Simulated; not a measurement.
# Cs2Ni2Br6, a composed functional: a self-consistent calculation at fixed positions

Program: an electronic-structure code (development build), plane waves with its own PAW datasets. The cell is disordered. It was generated, and needn't be a real material.

## Input

Lengths are in Å, energies in eV and positions fractional. Keys for the starting density, mixing and convergence are left out.

```yaml
crystal:
  lattice:
    - [7.804956, -0.091007, 0.424843]
    - [0.514742, 5.935271, 1.145344]
    - [-0.659299, -0.574071, 6.444394]
  atoms:
    - { symbol: Cs, position: [0.657104, 0.199054, 0.792649] }
    - { symbol: Cs, position: [0.168056, 0.190899, 0.026518] }
    - { symbol: Ni, position: [0.413, 0.671798, 0.069319] }
    - { symbol: Ni, position: [0.335959, 0.445482, 0.437154] }
    - { symbol: Br, position: [0.976034, 0.563617, 0.621292] }
    - { symbol: Br, position: [0.022997, 0.137989, 0.520712] }
    - { symbol: Br, position: [0.308551, 0.85659, 0.567206] }
    - { symbol: Br, position: [0.881159, 0.796536, 0.148091] }
    - { symbol: Br, position: [0.614857, 0.857828, 0.392121] }
    - { symbol: Br, position: [0.782559, 0.3897, 0.264311] }
kpoints:
  mp_grid: { grid: [3, 3, 3], shift: [0.5, 0.0, 0.5] }
magnetization:
  spin_polarized: false
scf:
  occupations: { method: gaussian, width: 0.0737 }
  lower_state_search: "off"
hamiltonian:
  pseudopotentials: { kind: paw }
  xc: { exchange: r2scan, correlation: pbe }
basis:
  ecutwfc: 500
```

## Result

- Free energy: -39811.7401 eV per cell, -3981.1740 eV per atom (its zero depends on the PAW datasets)
- Energy extrapolated to zero smearing: -39811.7097 eV per cell
- Valence electrons: 96
- k-points at the start of the run: 14
- Spin: not polarised

Electrons near each atom are the smooth valence density's integral over a sphere (radii in Å: Cs 1.40, Ni 1.38, Br 1.40). The spheres may overlap, only waves up to 11 Å⁻¹ are summed, and the values aren't ionic charges.

| Atom | Electrons |
|---|---|
| Cs 1 | 6.70 |
| Cs 2 | 6.69 |
| Ni 3 | 16.90 |
| Ni 4 | 16.91 |
| Br 5 | 6.09 |
| Br 6 | 6.10 |
| Br 7 | 6.03 |
| Br 8 | 6.08 |
| Br 9 | 6.01 |
| Br 10 | 6.09 |

Long-wave Fourier components of the smooth valence density, as the integral over the cell of the density times exp(-iG·r), in electrons:

| h k l | d, Å | Re | Im |
|---|---|---|---|
| 1 0 0 | 7.778 | -12.5 | -15.1 |
| 0 0 1 | 6.466 | -8.58 | -15.1 |
| 0 1 0 | 6.017 | -16.4 | 5.32 |
| 1 0 -1 | 5.111 | -1.80 | -2.32 |
| 1 1 0 | 4.977 | 12.4 | -0.43 |
| 1 0 1 | 4.844 | -7.60 | 12.3 |
| 0 1 1 | 4.633 | 14.1 | 19.5 |
| 1 -1 0 | 4.568 | 6.84 | 23.5 |
| 0 1 -1 | 4.207 | -2.50 | 1.18 |
| 1 1 1 | 4.032 | 6.21 | -17.2 |
| 1 -1 -1 | 3.931 | -14.1 | 13.4 |
| 2 0 0 | 3.889 | -2.25 | 23.0 |
| 1 1 -1 | 3.861 | 9.01 | -10.6 |
| 1 -1 1 | 3.559 | 7.46 | -10.3 |

This state isn't known to be the ground state. Spin polarisation was switched off, and a magnetic state may lie much lower.
